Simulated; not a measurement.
# Li8Zn8P7As, r2SCAN: a self-consistent calculation at fixed positions

Program: an electronic-structure code (development build), plane waves with its own PAW datasets. The cell is a crystal's, with a point defect. It was generated, and needn't be a real material.

## Input

Lengths are in Å, energies in eV and positions fractional. Keys for the starting density, mixing and convergence are left out.

```yaml
crystal:
  lattice:
    - [-5.991693, 3.220363, 2.935087]
    - [3.232787, -2.784122, 5.907812]
    - [5.916754, 5.867039, 0.423808]
  atoms:
    - { symbol: Li, position: [0.383722, 0.564103, 0.844562] }
    - { symbol: Li, position: [0.400576, 0.572994, 0.368619] }
    - { symbol: Li, position: [0.350494, 0.079256, 0.069852] }
    - { symbol: Li, position: [0.388177, 0.066283, 0.598574] }
    - { symbol: Li, position: [0.842129, 0.302389, 0.451113] }
    - { symbol: Li, position: [0.876197, 0.331332, 0.958995] }
    - { symbol: Li, position: [0.869197, 0.80205, 0.236416] }
    - { symbol: Li, position: [0.865078, 0.790398, 0.728157] }
    - { symbol: Zn, position: [0.127655, 0.201247, 0.283085] }
    - { symbol: Zn, position: [0.104224, 0.194517, 0.779867] }
    - { symbol: Zn, position: [0.124829, 0.707599, 0.032932] }
    - { symbol: Zn, position: [0.10949, 0.695789, 0.536854] }
    - { symbol: Zn, position: [0.645696, 0.963666, 0.415174] }
    - { symbol: Zn, position: [0.638011, 0.960785, 0.912622] }
    - { symbol: Zn, position: [0.625069, 0.443827, 0.661421] }
    - { symbol: Zn, position: [0.640371, 0.451545, 0.132702] }
    - { symbol: P, position: [0.986392, 0.001587, 0.001302] }
    - { symbol: P, position: [0.020474, 0.032641, 0.51754] }
    - { symbol: P, position: [0.016674, 0.545344, 0.736599] }
    - { symbol: P, position: [0.993372, 0.505784, 0.240693] }
    - { symbol: P, position: [0.480432, 0.746096, 0.109608] }
    - { symbol: P, position: [0.493585, 0.778306, 0.615482] }
    - { symbol: P, position: [0.498555, 0.267582, 0.38219] }
    - { symbol: As, position: [0.478702, 0.269248, 0.886214] }
kpoints:
  mp_grid: { grid: [3, 3, 3], shift: [0.5, 0.0, 0.0] }
magnetization:
  spin_polarized: false
scf:
  occupations: { method: gaussian, width: 0.0251 }
  lower_state_search: "off"
hamiltonian:
  pseudopotentials: { kind: paw }
  xc: r2scan
basis:
  ecutwfc: 500
```

## Result

- Free energy: -38437.1390 eV per cell, -1601.5475 eV per atom (its zero depends on the PAW datasets)
- Energy extrapolated to zero smearing: -38437.1390 eV per cell
- Valence electrons: 170
- k-points at the start of the run: 14
- Spin: not polarised

Electrons near each atom are the smooth valence density's integral over a sphere (radii in Å: Li 1.40, Zn 1.40, P 1.39, As 1.40). The spheres may overlap, only waves up to 11 Å⁻¹ are summed, and the values aren't ionic charges.

| Atom | Electrons |
|---|---|
| Li 1 | 2.90 |
| Li 2 | 2.78 |
| Li 3 | 2.89 |
| Li 4 | 2.89 |
| Li 5 | 2.85 |
| Li 6 | 2.68 |
| Li 7 | 2.68 |
| Li 8 | 2.86 |
| Zn 9 | 11.13 |
| Zn 10 | 11.18 |
| Zn 11 | 11.21 |
| Zn 12 | 11.35 |
| Zn 13 | 11.11 |
| Zn 14 | 11.13 |
| Zn 15 | 11.09 |
| Zn 16 | 11.20 |
| P 17 | 4.56 |
| P 18 | 4.55 |
| P 19 | 4.70 |
| P 20 | 4.53 |
| P 21 | 4.48 |
| P 22 | 4.50 |
| P 23 | 4.51 |
| As 24 | 14.31 |

Long-wave Fourier components of the smooth valence density, as its integral over the cell times exp(-iG·r), in electrons:

| h k l | d, Å | Re | Im |
|---|---|---|---|
| 0 0 1 | 8.077 | 8.59 | 9.06 |
| 0 1 0 | 7.129 | -1.05 | -10.7 |
| 1 0 0 | 7.049 | -6.37 | 1.83 |
| 1 0 -1 | 6.067 | -8.61 | 5.87 |
| 1 -1 0 | 5.565 | 2.57 | -11.0 |
| 0 1 1 | 5.450 | 2.98 | -6.72 |
| 0 1 -1 | 5.245 | -7.57 | -5.76 |
| 1 -1 -1 | 5.130 | -3.73 | -9.95 |
| 1 0 1 | 4.782 | -6.91 | -7.21 |
| 1 1 0 | 4.597 | 2.26 | 11.3 |
| 1 1 -1 | 4.237 | 9.05 | 3.33 |
| 1 -1 1 | 4.179 | 8.30 | -6.68 |
| 0 0 2 | 4.039 | 6.96 | 7.19 |
| 1 0 -2 | 3.926 | -6.07 | 11.1 |

This state isn't known to be the ground state.
